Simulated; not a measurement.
# O4BrGdBi2, a composed functional: a self-consistent calculation at fixed positions

Program: an electronic-structure code (development build), plane waves with its own PAW datasets. The cell is strained, with displaced atoms. It was generated, and needn't be a real material.

## Input

Lengths are in Å, energies in eV and positions fractional. Keys for the starting density, mixing and convergence are left out.

```yaml
crystal:
  lattice:
    - [4.018616, 0.020413, 0.036736]
    - [0.020413, 3.987362, -0.017641]
    - [0.086489, -0.041533, 9.435278]
  atoms:
    - { symbol: O, position: [0.456507, 0.999408, 0.843301] }
    - { symbol: O, position: [0.965817, 0.531619, 0.859311] }
    - { symbol: O, position: [0.493242, 0.081206, 0.165302] }
    - { symbol: O, position: [0.922683, 0.493539, 0.137092] }
    - { symbol: Br, position: [0.975199, 0.001082, 0.495452] }
    - { symbol: Gd, position: [0.027497, 0.016077, 0.999552] }
    - { symbol: Bi, position: [0.442621, 0.522447, 0.714307] }
    - { symbol: Bi, position: [0.521071, 0.557527, 0.259295] }
kpoints:
  mp_grid: { grid: [5, 5, 2], shift: [0.5, 0.5, 0.0] }
magnetization:
  spin_polarized: false
scf:
  occupations: { method: fermi_dirac }
  lower_state_search: standard
hamiltonian:
  pseudopotentials: { kind: paw }
  xc: { exchange: r2scan, correlation: pbe }
basis:
  ecutwfc: 500
```

## Result

- Free energy: -39227.0790 eV per cell, -4903.3849 eV per atom (its zero depends on the PAW datasets)
- Energy extrapolated to zero smearing: -39227.0093 eV per cell
- Valence electrons: 79
- k-points at the start of the run: 26
- Spin: not polarised

Electrons near each atom are the smooth valence density's integral over a sphere (radii in Å: O 0.95, Br 1.40, Gd 1.40, Bi 1.40). The spheres may overlap, only waves up to 11 Å⁻¹ are summed, and the values aren't ionic charges.

| Atom | Electrons |
|---|---|
| O 1 | 5.68 |
| O 2 | 5.65 |
| O 3 | 5.74 |
| O 4 | 5.78 |
| Br 5 | 6.09 |
| Gd 6 | 15.71 |
| Bi 7 | 12.48 |
| Bi 8 | 12.87 |

Long-wave Fourier components of the smooth valence density, as its integral over the cell times exp(-iG·r), in electrons:

| h k l | d, Å | Re | Im |
|---|---|---|---|
| 0 0 1 | 9.434 | 20.2 | -0.55 |
| 0 0 2 | 4.717 | -8.69 | -2.82 |
| 1 0 0 | 4.018 | -2.78 | -1.82 |
| 0 1 0 | 3.987 | -2.60 | 1.87 |
| 1 0 1 | 3.721 | 17.9 | 0.79 |
| 0 1 -1 | 3.684 | 10.4 | -2.53 |
| 1 0 -1 | 3.672 | 5.18 | -2.04 |
| 0 1 1 | 3.661 | 8.36 | -2.41 |
| 0 0 3 | 3.145 | -3.10 | 2.01 |
| 1 0 2 | 3.087 | 31.6 | 3.09 |
| 0 1 -2 | 3.059 | 28.9 | -7.56 |
| 0 1 2 | 3.032 | 22.7 | -0.36 |
| 1 0 -2 | 3.031 | 29.3 | -2.54 |
| 1 1 0 | 2.845 | 9.52 | -5.72 |

This state isn't known to be the ground state.
